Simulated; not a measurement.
# Cd6Y2, PBE: a self-consistent calculation at fixed positions

Program: an electronic-structure code (development build), plane waves with its own PAW datasets. The cell is a slab in vacuum. It was generated, and needn't be a real material.

## Input

Lengths are in Å, energies in eV and positions fractional. Keys for the starting density, mixing and convergence are left out.

```yaml
crystal:
  lattice:
    - [6.370588, 0.0, 0.0]
    - [-2.764168, 5.855479, 0.0]
    - [0.0, 0.0, 17.595781]
  atoms:
    - { symbol: Cd, position: [0.842029, 0.14505, 0.061582] }
    - { symbol: Cd, position: [0.169568, 0.819978, 0.194902] }
    - { symbol: "Y", position: [0.358893, 0.626041, 0.062589] }
    - { symbol: "Y", position: [0.617569, 0.327012, 0.199017] }
    - { symbol: Cd, position: [0.330191, 0.144739, 0.06757] }
    - { symbol: Cd, position: [0.736621, 0.878337, 0.195008] }
    - { symbol: Cd, position: [0.13413, 0.2805, 0.200329] }
    - { symbol: Cd, position: [0.872722, 0.667242, 0.078775] }
kpoints:
  mp_grid: { grid: [3, 3, 1], shift: [0.0, 0.0, 0.0] }
magnetization:
  spin_polarized: false
scf:
  occupations: { method: fermi_dirac }
  lower_state_search: "off"
hamiltonian:
  pseudopotentials: { kind: paw }
  xc: pbe
basis:
  ecutwfc: 420
```

## Result

- Free energy: -57221.9588 eV per cell, -7152.7449 eV per atom (its zero depends on the PAW datasets)
- Energy extrapolated to zero smearing: -57221.8449 eV per cell
- Valence electrons: 142
- k-points at the start of the run: 5
- Spin: not polarised

Electrons near each atom are the smooth valence density's integral over a sphere (radii in Å: Cd 1.40, Y 1.40). The spheres may overlap, only waves up to 11 Å⁻¹ are summed, and the values aren't ionic charges.

| Atom | Electrons |
|---|---|
| Cd 1 | 18.72 |
| Cd 2 | 18.78 |
| Y 3 | 8.80 |
| Y 4 | 8.85 |
| Cd 5 | 18.81 |
| Cd 6 | 18.82 |
| Cd 7 | 18.81 |
| Cd 8 | 18.84 |

Long-wave Fourier components of the smooth valence density, as the integral over the cell of the density times exp(-iG·r), in electrons:

| h k l | d, Å | Re | Im |
|---|---|---|---|
| 0 0 1 | 17.596 | 86.3 | -95.1 |
| 0 0 2 | 8.798 | -9.04 | -91.5 |
| 0 0 3 | 5.865 | -35.2 | -25.7 |
| 0 1 0 | 5.856 | 20.0 | -3.24 |
| 1 0 0 | 5.761 | 20.7 | 0.07 |
| 0 1 1 | 5.556 | 12.8 | -19.0 |
| 0 1 -1 | 5.556 | 9.61 | 9.30 |
| 1 0 1 | 5.475 | 8.48 | -12.4 |
| 1 0 -1 | 5.475 | 13.6 | 18.9 |
| 1 -1 0 | 5.424 | 14.4 | -2.81 |
| 1 -1 1 | 5.184 | 7.28 | -16.5 |
| 1 -1 -1 | 5.184 | 7.10 | 6.19 |
| 0 1 2 | 4.875 | -3.44 | -20.6 |
| 0 1 -2 | 4.875 | -3.81 | 3.88 |

This state isn't known to be the ground state.
